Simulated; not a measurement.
# Nb4Ru4Si4, a composed functional: a self-consistent calculation at fixed positions

Program: an electronic-structure code (development build), plane waves with its own PAW datasets. The cell is a known structure type with other elements put in, at an estimated volume. It was generated, and needn't be a real material.

## Input

Lengths are in Å, energies in eV and positions fractional. Keys for the starting density, mixing and convergence are left out.

```yaml
crystal:
  lattice:
    - [6.300608, 0.0, 0.0]
    - [0.0, 3.751274, 0.0]
    - [0.0, 0.0, 7.229335]
  atoms:
    - { symbol: Nb, position: [0.0264, 0.25, 0.1687] }
    - { symbol: Nb, position: [0.4736, 0.75, 0.6687] }
    - { symbol: Nb, position: [0.5264, 0.25, 0.3313] }
    - { symbol: Nb, position: [0.9736, 0.75, 0.8313] }
    - { symbol: Ru, position: [0.1506, 0.25, 0.5637] }
    - { symbol: Ru, position: [0.3494, 0.75, 0.0637] }
    - { symbol: Ru, position: [0.6506, 0.25, 0.9363] }
    - { symbol: Ru, position: [0.8494, 0.75, 0.4363] }
    - { symbol: Si, position: [0.7706, 0.25, 0.6308] }
    - { symbol: Si, position: [0.7294, 0.75, 0.1308] }
    - { symbol: Si, position: [0.2706, 0.25, 0.8692] }
    - { symbol: Si, position: [0.2294, 0.75, 0.3692] }
kpoints:
  mp_grid: { grid: [3, 5, 3], shift: [0.0, 0.0, 0.0] }
magnetization:
  spin_polarized: false
scf:
  occupations: { method: fermi_dirac }
  lower_state_search: "off"
hamiltonian:
  pseudopotentials: { kind: paw }
  xc: { exchange: { rpbe: 0.31, slater: 0.69 }, correlation: pbe }
basis:
  ecutwfc: 420
```

## Result

- Free energy: -43289.0748 eV per cell, -3607.4229 eV per atom (its zero depends on the PAW datasets)
- Energy extrapolated to zero smearing: -43288.9279 eV per cell
- Valence electrons: 132
- k-points at the start of the run: 12
- Spin: not polarised

Electrons near each atom are the smooth valence density's integral over a sphere (radii in Å: Nb 1.40, Ru 1.40, Si 1.40). The spheres may overlap, only waves up to 11 Å⁻¹ are summed, and the values aren't ionic charges.

| Atom | Electrons |
|---|---|
| Nb 1 | 11.42 |
| Nb 2 | 11.42 |
| Nb 3 | 11.42 |
| Nb 4 | 11.42 |
| Ru 5 | 15.61 |
| Ru 6 | 15.61 |
| Ru 7 | 15.61 |
| Ru 8 | 15.61 |
| Si 9 | 4.26 |
| Si 10 | 4.26 |
| Si 11 | 4.26 |
| Si 12 | 4.26 |

Long-wave Fourier components of the smooth valence density, as the integral over the cell of the density times exp(-iG·r), in electrons:

| h k l | d, Å | Re | Im |
|---|---|---|---|
| 1 0 1 | 4.750 | -9.84 | 0.00 |
| 1 0 -1 | 4.750 | -9.84 | 0.00 |
| 0 0 2 | 3.615 | 13.8 | 0.00 |
| 0 1 1 | 3.330 | -5.62 | 0.00 |
| 0 1 -1 | 3.330 | 5.62 | 0.00 |
| 2 0 0 | 3.150 | 9.20 | 0.00 |
| 1 0 2 | 3.135 | -22.6 | 0.00 |
| 1 0 -2 | 3.135 | 22.6 | 0.00 |
| 1 1 1 | 2.944 | 23.4 | 0.00 |
| 1 1 -1 | 2.944 | 23.4 | 0.00 |
| 1 -1 1 | 2.944 | -23.4 | 0.00 |
| 1 -1 -1 | 2.944 | -23.4 | 0.00 |
| 2 0 1 | 2.888 | 5.70 | 0.00 |
| 2 0 -1 | 2.888 | -5.70 | 0.00 |

This state isn't known to be the ground state.
